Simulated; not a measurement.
# Ge2TmFe2Al2B2O6, r2SCAN: a self-consistent calculation at fixed positions

Program: an electronic-structure code (development build), plane waves with its own PAW datasets. The cell is a stack of two films. It was generated, and needn't be a real material.

## Input

Lengths are in Å, energies in eV and positions fractional. Keys for the starting density, mixing and convergence are left out.

```yaml
crystal:
  lattice:
    - [4.206894, -0.008454, 0.016024]
    - [2.093046, 5.163108, -0.027953]
    - [0.031697, -0.057825, 8.205916]
  atoms:
    - { symbol: Ge, position: [0.862065, 0.108906, 0.393804] }
    - { symbol: Ge, position: [0.557836, 0.781697, 0.058358] }
    - { symbol: Tm, position: [0.227294, 0.466474, 0.216934] }
    - { symbol: Fe, position: [0.503621, 0.883685, 0.338463] }
    - { symbol: Fe, position: [0.950449, 0.004816, 0.11511] }
    - { symbol: Al, position: [0.78954, 0.97891, 0.665916] }
    - { symbol: Al, position: [0.091345, 0.392348, 0.87221] }
    - { symbol: B, position: [0.419512, 0.678777, 0.760544] }
    - { symbol: B, position: [0.13379, 0.282871, 0.547626] }
    - { symbol: O, position: [0.546159, 0.749857, 0.631204] }
    - { symbol: O, position: [0.15552, 0.655387, 0.758649] }
    - { symbol: O, position: [0.656698, 0.601595, 0.88997] }
    - { symbol: O, position: [0.014749, 0.210047, 0.684052] }
    - { symbol: O, position: [0.410756, 0.29848, 0.534446] }
    - { symbol: O, position: [0.557458, 0.132904, 0.854249] }
kpoints:
  mp_grid: { grid: [5, 4, 3], shift: [0.5, 0.5, 0.0] }
magnetization:
  spin_polarized: false
scf:
  occupations: { method: fermi_dirac }
  lower_state_search: standard
hamiltonian:
  pseudopotentials: { kind: paw }
  xc: r2scan
basis:
  ecutwfc: 500
```

## Result

- Free energy: -35304.4789 eV per cell, -2353.6319 eV per atom (its zero depends on the PAW datasets)
- Energy extrapolated to zero smearing: -35304.2307 eV per cell
- Valence electrons: 131
- k-points at the start of the run: 30
- Spin: not polarised

Electrons near each atom are the smooth valence density's integral over a sphere (radii in Å: Ge 1.40, Tm 1.40, Fe 1.40, Al 1.40, B 1.15, O 0.95). The spheres may overlap, only waves up to 11 Å⁻¹ are summed, and the values aren't ionic charges.

| Atom | Electrons |
|---|---|
| Ge 1 | 13.50 |
| Ge 2 | 14.03 |
| Tm 3 | 20.88 |
| Fe 4 | 15.63 |
| Fe 5 | 15.64 |
| Al 6 | 3.20 |
| Al 7 | 3.38 |
| B 8 | 6.57 |
| B 9 | 5.43 |
| O 10 | 5.98 |
| O 11 | 6.22 |
| O 12 | 6.17 |
| O 13 | 6.05 |
| O 14 | 6.07 |
| O 15 | 5.73 |

Long-wave Fourier components of the smooth valence density, as its integral over the cell times exp(-iG·r), in electrons:

| h k l | d, Å | Re | Im |
|---|---|---|---|
| 0 0 1 | 8.205 | 4.28 | -25.0 |
| 0 1 0 | 5.167 | 12.2 | 6.71 |
| 0 1 -1 | 4.400 | -6.14 | 23.7 |
| 0 1 1 | 4.345 | -3.87 | 6.62 |
| 0 0 2 | 4.103 | -15.8 | -6.57 |
| 1 0 0 | 3.902 | -9.13 | -2.76 |
| 1 1 0 | 3.891 | -1.80 | 3.09 |
| 1 0 1 | 3.541 | -5.49 | -1.13 |
| 1 1 1 | 3.518 | 12.0 | 2.05 |
| 1 1 -1 | 3.513 | -10.6 | -1.00 |
| 1 0 -1 | 3.507 | 8.07 | 5.73 |
| 0 1 -2 | 3.235 | 11.1 | -7.71 |
| 0 1 2 | 3.191 | 17.8 | 6.07 |
| 1 0 2 | 2.845 | -19.1 | 6.41 |

This state isn't known to be the ground state.
